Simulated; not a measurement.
# BaTeO3, r2SCAN: a self-consistent calculation at fixed positions

Program: an electronic-structure code (development build), plane waves with its own PAW datasets. The cell is a known structure type with other elements put in, at an estimated volume. It was generated, and needn't be a real material.

## Input

Lengths are in Å, energies in eV and positions fractional. Keys for the starting density, mixing and convergence are left out.

```yaml
crystal:
  lattice:
    - [3.085667, 1.781512, 2.518641]
    - [-3.085667, 1.781512, 2.518641]
    - [0.0, -3.563025, 2.518641]
  atoms:
    - { symbol: Ba, position: [0.3119, 0.3119, 0.3119] }
    - { symbol: Te, position: [0.8033, 0.8033, 0.8033] }
    - { symbol: O, position: [0.8117, 0.3986, 0.8117] }
    - { symbol: O, position: [0.8117, 0.8117, 0.3986] }
    - { symbol: O, position: [0.3986, 0.8117, 0.8117] }
kpoints:
  mp_grid: { grid: [4, 4, 4], shift: [0.5, 0.5, 0.5] }
magnetization:
  spin_polarized: false
scf:
  occupations: { method: fermi_dirac }
  lower_state_search: "off"
hamiltonian:
  pseudopotentials: { kind: paw }
  xc: r2scan
basis:
  ecutwfc: 500
```

## Result

- Free energy: -14666.2177 eV per cell, -2933.2435 eV per atom (its zero depends on the PAW datasets)
- Energy extrapolated to zero smearing: -14666.2177 eV per cell
- Valence electrons: 44
- k-points at the start of the run: 10
- Spin: not polarised

Electrons near each atom are the smooth valence density's integral over a sphere (radii in Å: Ba 1.40, Te 1.40, O 0.95). The spheres may overlap, only waves up to 11 Å⁻¹ are summed, and the values aren't ionic charges.

| Atom | Electrons |
|---|---|
| Ba 1 | 7.27 |
| Te 2 | 15.68 |
| O 3 | 5.86 |
| O 4 | 5.86 |
| O 5 | 5.86 |

Long-wave Fourier components of the smooth valence density, as the integral over the cell of the density times exp(-iG·r), in electrons:

| h k l | d, Å | Re | Im |
|---|---|---|---|
| 0 0 1 | 4.363 | 1.59 | 12.7 |
| 0 1 0 | 4.363 | 1.59 | 12.7 |
| 1 0 0 | 4.363 | 1.59 | 12.7 |
| 1 0 -1 | 3.086 | 9.78 | 0.00 |
| 0 1 -1 | 3.086 | 9.78 | 0.00 |
| 1 -1 0 | 3.086 | 9.78 | 0.00 |
| 0 1 1 | 3.085 | -10.8 | 2.69 |
| 1 1 0 | 3.085 | -10.8 | 2.69 |
| 1 0 1 | 3.085 | -10.8 | 2.69 |
| 1 -1 -1 | 2.519 | -4.00 | 3.37 |
| 1 1 -1 | 2.519 | -4.00 | -3.37 |
| 1 -1 1 | 2.519 | -4.00 | -3.37 |
| 1 1 1 | 2.519 | 7.38 | -4.79 |
| 0 0 2 | 2.182 | -10.0 | 13.4 |

This state isn't known to be the ground state.
